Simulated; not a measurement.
# BSnSc3, a composed functional: a self-consistent calculation at fixed positions

Program: an electronic-structure code (development build), plane waves with its own PAW datasets. The cell is a known structure type with other elements put in, at an estimated volume. It was generated, and needn't be a real material.

## Input

Lengths are in Å, energies in eV and positions fractional. Keys for the starting density, mixing and convergence are left out.

```yaml
crystal:
  lattice:
    - [4.542417, 0.0, 0.0]
    - [0.0, 4.542417, 0.0]
    - [0.0, 0.0, 4.542417]
  atoms:
    - { symbol: B, position: [0.5, 0.5, 0.5] }
    - { symbol: Sn, position: [0.0, 0.0, 0.0] }
    - { symbol: Sc, position: [0.0, 0.5, 0.5] }
    - { symbol: Sc, position: [0.5, 0.0, 0.5] }
    - { symbol: Sc, position: [0.5, 0.5, 0.0] }
kpoints:
  mp_grid: { grid: [2, 2, 2], shift: [0, 0, 0] }
magnetization:
  spin_polarized: false
scf:
  occupations: { method: fermi_dirac }
hamiltonian:
  pseudopotentials: { kind: paw }
  xc:
    exchange: pbe
    correlation: pbe
    exx: { coeff: 0.392, omega: 0.109 }
basis:
  ecutwfc: 420
```

## Result

The hybrid ran on the mesh above. Its free energy and density were then corrected to a 4×4×4 mesh, by adding the change that a PBE run showed between the two meshes.

- Free energy: -12598.8432 eV per cell, -2519.7686 eV per atom (its zero depends on the PAW datasets)
- Valence electrons: 50
- k-points at the start of the run: 4
- Spin: not polarised

Electrons near each atom are the smooth valence density's integral over a sphere (radii in Å: B 1.15, Sn 1.40, Sc 1.40). The spheres may overlap, only waves up to 11 Å⁻¹ are summed, and the values aren't ionic charges.

| Atom | Electrons |
|---|---|
| B 1 | 3.12 |
| Sn 2 | 12.37 |
| Sc 3 | 9.62 |
| Sc 4 | 9.62 |
| Sc 5 | 9.62 |

Long-wave Fourier components of the smooth valence density, as its integral over the cell times exp(-iG·r), in electrons:

| h k l | d, Å | Re | Im |
|---|---|---|---|
| 0 0 1 | 4.542 | 0.12 | 0.00 |
| 0 1 0 | 4.542 | 0.12 | 0.00 |
| 1 0 0 | 4.542 | 0.12 | 0.00 |
| 0 1 1 | 3.212 | 3.88 | 0.00 |
| 0 1 -1 | 3.212 | 3.88 | 0.00 |
| 1 0 1 | 3.212 | 3.88 | 0.00 |
| 1 0 -1 | 3.212 | 3.88 | 0.00 |
| 1 1 0 | 3.212 | 3.88 | 0.00 |
| 1 -1 0 | 3.212 | 3.88 | 0.00 |
| 1 1 1 | 2.623 | 22.5 | 0.00 |
| 1 1 -1 | 2.623 | 22.5 | 0.00 |
| 1 -1 1 | 2.623 | 22.5 | 0.00 |
| 1 -1 -1 | 2.623 | 22.5 | 0.00 |
| 0 0 2 | 2.271 | 21.0 | 0.00 |

This state isn't known to be the ground state.
